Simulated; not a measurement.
# Hg2Ce2Cs2Se6, r2SCAN: a self-consistent calculation at fixed positions

Program: an electronic-structure code (development build), plane waves with its own PAW datasets. The cell is a slab in vacuum. It was generated, and needn't be a real material.

## Input

Lengths are in Å, energies in eV and positions fractional. Keys for the starting density, mixing and convergence are left out.

```yaml
crystal:
  lattice:
    - [11.15649, 0.0, 0.0]
    - [-0.193259, 4.334718, 0.0]
    - [0.0, 0.0, 22.79636283]
  atoms:
    - { symbol: Hg, position: [0.755265, 0.360418, 0.48522324] }
    - { symbol: Hg, position: [0.249212, 0.334246, 0.42868574] }
    - { symbol: Ce, position: [0.007139, 0.842392, 0.45624236] }
    - { symbol: Ce, position: [0.505445, 0.845732, 0.45628244] }
    - { symbol: Cs, position: [0.763791, 0.893207, 0.6271335] }
    - { symbol: Cs, position: [0.263744, 0.400884, 0.61449844] }
    - { symbol: Se, position: [0.962774, 0.376223, 0.53632713] }
    - { symbol: Se, position: [0.455482, 0.326065, 0.37546141] }
    - { symbol: Se, position: [0.040972, 0.332036, 0.3728665] }
    - { symbol: Se, position: [0.555682, 0.383945, 0.53852364] }
    - { symbol: Se, position: [0.754624, 0.837112, 0.41495119] }
    - { symbol: Se, position: [0.257513, 0.840859, 0.49661238] }
kpoints:
  mp_grid: { grid: [2, 4, 1], shift: [0.5, 0.0, 0.0] }
magnetization:
  spin_polarized: false
scf:
  occupations: { method: fermi_dirac, width: 0.0118 }
  lower_state_search: standard
hamiltonian:
  pseudopotentials: { kind: paw }
  xc: r2scan
efield:
  axis: 3
  dipole_correction: true
basis:
  ecutwfc: 500
```

## Result

- Free energy: -85089.1594 eV per cell, -7090.7633 eV per atom (its zero depends on the PAW datasets)
- Energy extrapolated to zero smearing: -85089.1487 eV per cell
- Valence electrons: 178
- k-points at the start of the run: 4
- Spin: not polarised

Electrons near each atom are the smooth valence density's integral over a sphere (radii in Å: Hg 1.40, Ce 1.40, Cs 1.40, Se 1.40). The spheres may overlap, only waves up to 11 Å⁻¹ are summed, and the values aren't ionic charges.

| Atom | Electrons |
|---|---|
| Hg 1 | 18.72 |
| Hg 2 | 18.67 |
| Ce 3 | 9.30 |
| Ce 4 | 9.29 |
| Cs 5 | 6.68 |
| Cs 6 | 6.69 |
| Se 7 | 15.18 |
| Se 8 | 15.05 |
| Se 9 | 15.02 |
| Se 10 | 15.17 |
| Se 11 | 15.06 |
| Se 12 | 15.20 |

Long-wave Fourier components of the smooth valence density, as its integral over the cell times exp(-iG·r), in electrons:

| h k l | d, Å | Re | Im |
|---|---|---|---|
| 0 0 1 | 22.796 | -156 | -28.5 |
| 0 0 2 | 11.398 | 101 | 45.2 |
| 1 0 0 | 11.145 | 1.06 | 0.53 |
| 1 0 1 | 10.013 | -8.12 | -2.55 |
| 1 0 -1 | 10.013 | 6.58 | -1.39 |
| 1 0 2 | 7.969 | 10.8 | 6.15 |
| 1 0 -2 | 7.969 | -10.4 | 4.66 |
| 0 0 3 | 7.599 | -42.0 | -43.7 |
| 1 0 3 | 6.278 | -8.68 | -9.09 |
| 1 0 -3 | 6.278 | 8.72 | -8.26 |
| 0 0 4 | 5.699 | 2.88 | 26.6 |
| 2 0 0 | 5.573 | -9.36 | 1.66 |
| 2 0 1 | 5.413 | 10.5 | -9.20 |
| 2 0 -1 | 5.413 | 11.1 | 7.11 |

This state isn't known to be the ground state.
